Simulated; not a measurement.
# Nb4P4, PBE: a self-consistent calculation at fixed positions

Program: an electronic-structure code (development build), plane waves with its own PAW datasets. The cell is disordered. It was generated, and needn't be a real material.

## Input

Lengths are in Å, energies in eV and positions fractional. Keys for the starting density, mixing and convergence are left out.

```yaml
crystal:
  lattice:
    - [5.850293, -0.647589, 0.538349]
    - [-0.275102, 4.328163, -1.280696]
    - [0.50563, -0.542005, 5.394483]
  atoms:
    - { symbol: Nb, position: [0.930121, 0.661011, 0.262152] }
    - { symbol: Nb, position: [0.136486, 0.982918, 0.894423] }
    - { symbol: Nb, position: [0.995803, 0.327827, 0.584448] }
    - { symbol: Nb, position: [0.435249, 0.371804, 0.288803] }
    - { symbol: P, position: [0.620675, 0.664217, 0.707033] }
    - { symbol: P, position: [0.601018, 0.849259, 0.155562] }
    - { symbol: P, position: [0.307378, 0.551987, 0.95615] }
    - { symbol: P, position: [0.7484, 0.155296, 0.929902] }
kpoints:
  mp_grid: { grid: [3, 4, 4], shift: [0.5, 0.0, 0.5] }
magnetization:
  spin_polarized: false
scf:
  occupations: { method: cold, width: 0.1742 }
  lower_state_search: "off"
hamiltonian:
  pseudopotentials: { kind: paw }
  xc: pbe
basis:
  ecutwfc: 420
```

## Result

- Free energy: -21230.0344 eV per cell, -2653.7543 eV per atom (its zero depends on the PAW datasets)
- Energy extrapolated to zero smearing: -21230.0291 eV per cell
- Valence electrons: 72
- k-points at the start of the run: 24
- Spin: not polarised

Electrons near each atom are the smooth valence density's integral over a sphere (radii in Å: Nb 1.40, P 1.39). The spheres may overlap, only waves up to 11 Å⁻¹ are summed, and the values aren't ionic charges.

| Atom | Electrons |
|---|---|
| Nb 1 | 11.57 |
| Nb 2 | 11.49 |
| Nb 3 | 11.51 |
| Nb 4 | 11.67 |
| P 5 | 5.22 |
| P 6 | 5.37 |
| P 7 | 5.38 |
| P 8 | 5.46 |

Long-wave Fourier components of the smooth valence density, as its integral over the cell times exp(-iG·r), in electrons:

| h k l | d, Å | Re | Im |
|---|---|---|---|
| 1 0 0 | 5.751 | 10.4 | -2.39 |
| 0 0 1 | 4.989 | 3.52 | -5.68 |
| 0 1 0 | 4.145 | -7.23 | -2.53 |
| 1 0 1 | 4.043 | -0.05 | 3.12 |
| 0 1 -1 | 3.960 | 7.41 | -3.29 |
| 1 -1 1 | 3.678 | -7.60 | -9.44 |
| 1 -1 0 | 3.590 | 7.53 | -3.99 |
| 1 0 -1 | 3.543 | -6.04 | -11.0 |
| 1 1 0 | 3.174 | -0.85 | -0.54 |
| 1 1 -1 | 2.961 | -8.03 | -4.56 |
| 2 0 0 | 2.875 | 11.9 | 1.39 |
| 0 1 1 | 2.742 | 12.0 | 13.6 |
| 2 0 1 | 2.648 | 3.06 | -11.8 |
| 2 -1 1 | 2.630 | -2.23 | -9.44 |

This state isn't known to be the ground state.
